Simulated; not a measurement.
# NbO3K, BLYP with spin-orbit coupling: a self-consistent calculation at fixed positions

Program: an electronic-structure code (development build), plane waves with its own PAW datasets. The cell is strained, with displaced atoms. It was generated, and needn't be a real material.

## Input

Lengths are in Å, energies in eV and positions fractional. Keys for the starting density, mixing and convergence are left out.

```yaml
crystal:
  lattice:
    - [4.002054, -0.004295, -0.002434]
    - [-0.004295, 4.012277, -0.004562]
    - [-0.002475, -0.004639, 4.078405]
  atoms:
    - { symbol: Nb, position: [0.487952, 0.496021, 0.503843], spin: 1, spin_axis: [-0.00061, -0.00114, 1.0] }
    - { symbol: O, position: [0.470793, 0.49279, 0.029858] }
    - { symbol: K, position: [0.003442, 0.000482, 0.007245] }
    - { symbol: O, position: [0.520103, 0.982116, 0.501507] }
    - { symbol: O, position: [0.997784, 0.497024, 0.527391] }
kpoints:
  mp_grid: { grid: [5, 5, 5], shift: [0.5, 0.5, 0.5] }
magnetization:
  noncollinear: true
  spin_orbit: true
scf:
  occupations: { method: cold, width: 0.113 }
hamiltonian:
  pseudopotentials: { kind: paw_fr }
  xc: blyp
basis:
  ecutwfc: 420
```

## Result

- Free energy: -7823.4372 eV per cell, -1564.6874 eV per atom (its zero depends on the PAW datasets)
- Energy extrapolated to zero smearing: -7823.4372 eV per cell
- Valence electrons: 40
- k-points at the start of the run: 125
- Spin: spinor wavefunctions, with every site's spin moment under 0.01 μB

Electrons near each atom are the smooth valence density's integral over a sphere (radii in Å: Nb 1.40, O 0.95, K 1.40). The spheres may overlap, only waves up to 11 Å⁻¹ are summed, and the values aren't ionic charges.

| Atom | Electrons |
|---|---|
| Nb 1 | 11.85 |
| O 2 | 5.74 |
| K 3 | 7.93 |
| O 4 | 5.76 |
| O 5 | 5.76 |

Long-wave Fourier components of the smooth valence density, as the integral over the cell of the density times exp(-iG·r), in electrons:

| h k l | d, Å | Re | Im |
|---|---|---|---|
| 0 0 1 | 4.078 | -7.46 | -0.14 |
| 0 1 0 | 4.012 | -7.40 | 0.04 |
| 1 0 0 | 4.002 | -7.21 | -1.01 |
| 0 1 -1 | 2.864 | 6.77 | -0.24 |
| 1 0 -1 | 2.858 | 7.01 | -2.20 |
| 0 1 1 | 2.857 | 6.70 | -0.72 |
| 1 0 1 | 2.855 | 6.68 | 0.15 |
| 1 -1 0 | 2.837 | 6.70 | 1.91 |
| 1 1 0 | 2.830 | 6.46 | 1.41 |
| 1 -1 1 | 2.329 | 9.80 | -2.14 |
| 1 1 -1 | 2.328 | 9.62 | 1.72 |
| 1 -1 -1 | 2.328 | 9.65 | 0.69 |
| 1 1 1 | 2.323 | 9.92 | -1.09 |
| 0 0 2 | 2.039 | 15.9 | -2.77 |

This state isn't known to be the ground state.
